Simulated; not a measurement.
# In2Hf4Ge4, PBE: a self-consistent calculation at fixed positions

Program: an electronic-structure code (development build), plane waves with its own PAW datasets. The cell is a known structure type with other elements put in, then strained and with its atoms displaced. It was generated, and needn't be a real material.

## Input

Lengths are in Å, energies in eV and positions fractional. Keys for the starting density, mixing and convergence are left out.

```yaml
crystal:
  lattice:
    - [6.926076, -0.028258, 0.06238]
    - [-0.028258, 7.003815, 0.021374]
    - [0.036135, 0.012381, 4.049322]
  atoms:
    - { symbol: In, position: [0.009305, 0.996936, 0.002015] }
    - { symbol: In, position: [0.48164, 0.502457, 0.010587] }
    - { symbol: Hf, position: [0.186571, 0.674218, 0.459755] }
    - { symbol: Hf, position: [0.305027, 0.180549, 0.538465] }
    - { symbol: Hf, position: [0.818916, 0.321659, 0.515272] }
    - { symbol: Hf, position: [0.666757, 0.814796, 0.51455] }
    - { symbol: Ge, position: [0.370174, 0.865905, 0.946086] }
    - { symbol: Ge, position: [0.101689, 0.392844, 0.066889] }
    - { symbol: Ge, position: [0.58355, 0.1178, 0.018114] }
    - { symbol: Ge, position: [0.866145, 0.623235, 0.004504] }
kpoints:
  mp_grid: { grid: [3, 3, 5], shift: [0.5, 0.0, 0.0] }
magnetization:
  spin_polarized: false
scf:
  occupations: { method: cold, width: 0.0866 }
  lower_state_search: "off"
hamiltonian:
  pseudopotentials: { kind: paw }
  xc: pbe
basis:
  ecutwfc: 420
```

## Result

- Free energy: -91261.8338 eV per cell, -9126.1834 eV per atom (its zero depends on the PAW datasets)
- Energy extrapolated to zero smearing: -91261.8321 eV per cell
- Valence electrons: 186
- k-points at the start of the run: 23
- Spin: not polarised

Electrons near each atom are the smooth valence density's integral over a sphere (radii in Å: In 1.40, Hf 1.40, Ge 1.40). The spheres may overlap, only waves up to 11 Å⁻¹ are summed, and the values aren't ionic charges.

| Atom | Electrons |
|---|---|
| In 1 | 11.57 |
| In 2 | 11.64 |
| Hf 3 | 24.02 |
| Hf 4 | 23.91 |
| Hf 5 | 23.86 |
| Hf 6 | 23.91 |
| Ge 7 | 13.43 |
| Ge 8 | 13.38 |
| Ge 9 | 13.21 |
| Ge 10 | 13.27 |

Long-wave Fourier components of the smooth valence density, as its integral over the cell times exp(-iG·r), in electrons:

| h k l | d, Å | Re | Im |
|---|---|---|---|
| 0 1 0 | 7.003 | -2.99 | 2.33 |
| 1 0 0 | 6.925 | -1.72 | -5.14 |
| 1 -1 0 | 4.945 | -20.7 | 1.40 |
| 1 1 0 | 4.904 | -21.4 | -5.76 |
| 0 0 1 | 4.049 | -18.4 | 0.40 |
| 1 0 1 | 3.523 | -3.00 | -8.68 |
| 0 1 1 | 3.515 | 3.31 | 11.6 |
| 0 2 0 | 3.502 | -28.8 | -1.61 |
| 0 1 -1 | 3.496 | -1.87 | -7.53 |
| 1 0 -1 | 3.468 | 2.12 | 7.50 |
| 2 0 0 | 3.462 | -26.4 | -0.74 |
| 1 1 1 | 3.149 | 16.7 | 0.36 |
| 1 -1 1 | 3.146 | 12.3 | -0.67 |
| 1 -2 0 | 3.135 | 28.2 | -3.46 |

This state isn't known to be the ground state.
